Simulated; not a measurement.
# Cd3S3HCl, r2SCAN: a self-consistent calculation at fixed positions

Program: an electronic-structure code (development build), plane waves with its own PAW datasets. The cell is a stack of two films. It was generated, and needn't be a real material.

## Input

Lengths are in Å, energies in eV and positions fractional. Keys for the starting density, mixing and convergence are left out.

```yaml
crystal:
  lattice:
    - [4.105547, 0.042632, -0.043402]
    - [-2.015853, 3.605949, -0.058482]
    - [-0.162038, -0.345669, 14.575481]
  atoms:
    - { symbol: Cd, position: [0.82772, 0.282395, 0.16148] }
    - { symbol: Cd, position: [0.169591, 0.91927, 0.404508] }
    - { symbol: Cd, position: [0.475718, 0.605238, 0.656529] }
    - { symbol: S, position: [0.467886, 0.611265, 0.096748] }
    - { symbol: S, position: [0.834349, 0.282856, 0.344754] }
    - { symbol: S, position: [0.132055, 0.912531, 0.595147] }
    - { symbol: H, position: [0.595309, 0.645551, 0.843005] }
    - { symbol: Cl, position: [0.927977, 0.347601, 0.933879] }
kpoints:
  mp_grid: { grid: [5, 5, 2], shift: [0.5, 0.0, 0.5] }
magnetization:
  spin_polarized: false
scf:
  occupations: { method: fermi_dirac }
  lower_state_search: "off"
hamiltonian:
  pseudopotentials: { kind: paw }
  xc: r2scan
basis:
  ecutwfc: 500
```

## Result

- Free energy: -28622.1870 eV per cell, -3577.7734 eV per atom (its zero depends on the PAW datasets)
- Energy extrapolated to zero smearing: -28622.1343 eV per cell
- Valence electrons: 86
- k-points at the start of the run: 25
- Spin: not polarised

Electrons near each atom are the smooth valence density's integral over a sphere (radii in Å: Cd 1.40, S 1.32, H 0.66, Cl 1.28). The spheres may overlap, only waves up to 11 Å⁻¹ are summed, and the values aren't ionic charges.

| Atom | Electrons |
|---|---|
| Cd 1 | 18.66 |
| Cd 2 | 18.67 |
| Cd 3 | 18.61 |
| S 4 | 5.17 |
| S 5 | 5.34 |
| S 6 | 5.31 |
| H 7 | 0.39 |
| Cl 8 | 5.93 |

Long-wave Fourier components of the smooth valence density, as its integral over the cell times exp(-iG·r), in electrons:

| h k l | d, Å | Re | Im |
|---|---|---|---|
| 0 0 1 | 14.562 | -13.1 | -12.7 |
| 0 0 2 | 7.281 | -2.82 | -15.7 |
| 0 0 3 | 4.854 | 8.67 | -10.3 |
| 0 0 4 | 3.640 | -39.4 | 29.6 |
| 0 1 0 | 3.624 | -4.97 | -0.61 |
| 1 0 0 | 3.602 | 3.57 | -0.16 |
| 0 1 -1 | 3.555 | 5.08 | -7.25 |
| 1 -1 0 | 3.541 | -7.67 | 2.66 |
| 1 0 -1 | 3.531 | -4.55 | 39.7 |
| 0 1 1 | 3.480 | -29.2 | -31.1 |
| 1 0 1 | 3.464 | 11.4 | 1.28 |
| 1 -1 1 | 3.444 | -23.4 | 35.3 |
| 1 -1 -1 | 3.438 | -2.60 | -6.70 |
| 0 1 -2 | 3.305 | 12.0 | -16.4 |

This state isn't known to be the ground state.
